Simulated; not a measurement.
# Li6Tb2Na4, PBE: a self-consistent calculation at fixed positions

Program: an electronic-structure code (development build), plane waves with its own PAW datasets. The cell is a known structure type with other elements put in, at an estimated volume. It was generated, and needn't be a real material.

## Input

Lengths are in Å, energies in eV and positions fractional. Keys for the starting density, mixing and convergence are left out.

```yaml
crystal:
  lattice:
    - [2.15690184, 3.73586843, 0.0]
    - [-2.15690283, 3.73586843, 6.8294828]
    - [4.31380468, 0.0, 6.8294828]
  atoms:
    - { symbol: Li, position: [0.1765, 0.4902, 0.1568] }
    - { symbol: Li, position: [0.6765, 0.9902, 0.6568] }
    - { symbol: Li, position: [0.3235, 0.0098, 0.3432] }
    - { symbol: Li, position: [0.8235, 0.5098, 0.8432] }
    - { symbol: Li, position: [0.25, 0.75, 0.75] }
    - { symbol: Li, position: [0.75, 0.25, 0.25] }
    - { symbol: Tb, position: [0.0, 0.0, 0.0], spin: 6.0 }
    - { symbol: Tb, position: [0.5, 0.5, 0.5], spin: 6.0 }
    - { symbol: Na, position: [0.37754, 0.28916, 0.95576] }
    - { symbol: Na, position: [0.87754, 0.78916, 0.45576] }
    - { symbol: Na, position: [0.12246, 0.21084, 0.54424] }
    - { symbol: Na, position: [0.62246, 0.71084, 0.04424] }
kpoints:
  mp_grid: { grid: [5, 3, 3], shift: [0.5, 0.5, 0.5] }
magnetization:
  spin_polarized: true
scf:
  occupations: { method: fermi_dirac, width: 0.0322 }
hamiltonian:
  pseudopotentials: { kind: paw }
  xc: pbe
basis:
  ecutwfc: 420
```

## Result

- Free energy: -27054.9972 eV per cell, -2254.5831 eV per atom (its zero depends on the PAW datasets)
- Energy extrapolated to zero smearing: -27054.9734 eV per cell
- Valence electrons: 92
- k-points at the start of the run: 23
- Spin: collinear
- Total spin moment of the cell: about 13.0 μB

Electrons near each atom are the smooth valence density's integral over a sphere (radii in Å: Li 1.40, Tb 1.40, Na 1.40). The spheres may overlap, only waves up to 11 Å⁻¹ are summed, and the values aren't ionic charges. The spin moments are the program's own, from other spheres that don't overlap.

| Atom | Electrons | Spin moment, μB |
|---|---|---|
| Li 1 | 2.76 | 0.00 |
| Li 2 | 2.76 | 0.00 |
| Li 3 | 2.76 | 0.00 |
| Li 4 | 2.76 | 0.00 |
| Li 5 | 2.77 | 0.02 |
| Li 6 | 2.77 | 0.02 |
| Tb 7 | 16.76 | 5.92 |
| Tb 8 | 16.76 | 5.92 |
| Na 9 | 8.57 | 0.02 |
| Na 10 | 8.57 | 0.02 |
| Na 11 | 8.57 | 0.02 |
| Na 12 | 8.57 | 0.02 |

Long-wave Fourier components of the smooth valence density, as its integral over the cell times exp(-iG·r), in electrons:

| h k l | d, Å | Re | Im |
|---|---|---|---|
| 0 1 1 | 6.830 | 23.1 | 0.00 |
| 1 0 1 | 3.736 | 12.2 | 0.00 |
| 1 1 0 | 3.736 | 12.2 | 0.00 |
| 0 1 -1 | 3.736 | 12.2 | 0.00 |
| 0 2 2 | 3.415 | -0.82 | 0.00 |
| 1 0 -1 | 3.277 | 4.17 | 0.00 |
| 1 1 2 | 3.277 | 4.15 | 0.00 |
| 1 -1 0 | 3.277 | 40.7 | 0.00 |
| 1 2 1 | 3.277 | 40.7 | 0.00 |
| 0 0 2 | 3.277 | 40.7 | 0.00 |
| 0 2 0 | 3.277 | 4.17 | 0.00 |
| 1 2 3 | 2.521 | 29.6 | 0.00 |
| 1 -1 -2 | 2.521 | 29.6 | 0.00 |
| 1 -2 -1 | 2.521 | 43.0 | 0.00 |

This state isn't known to be the ground state. An open f shell has many self-consistent states, and a run often ends in a higher one.
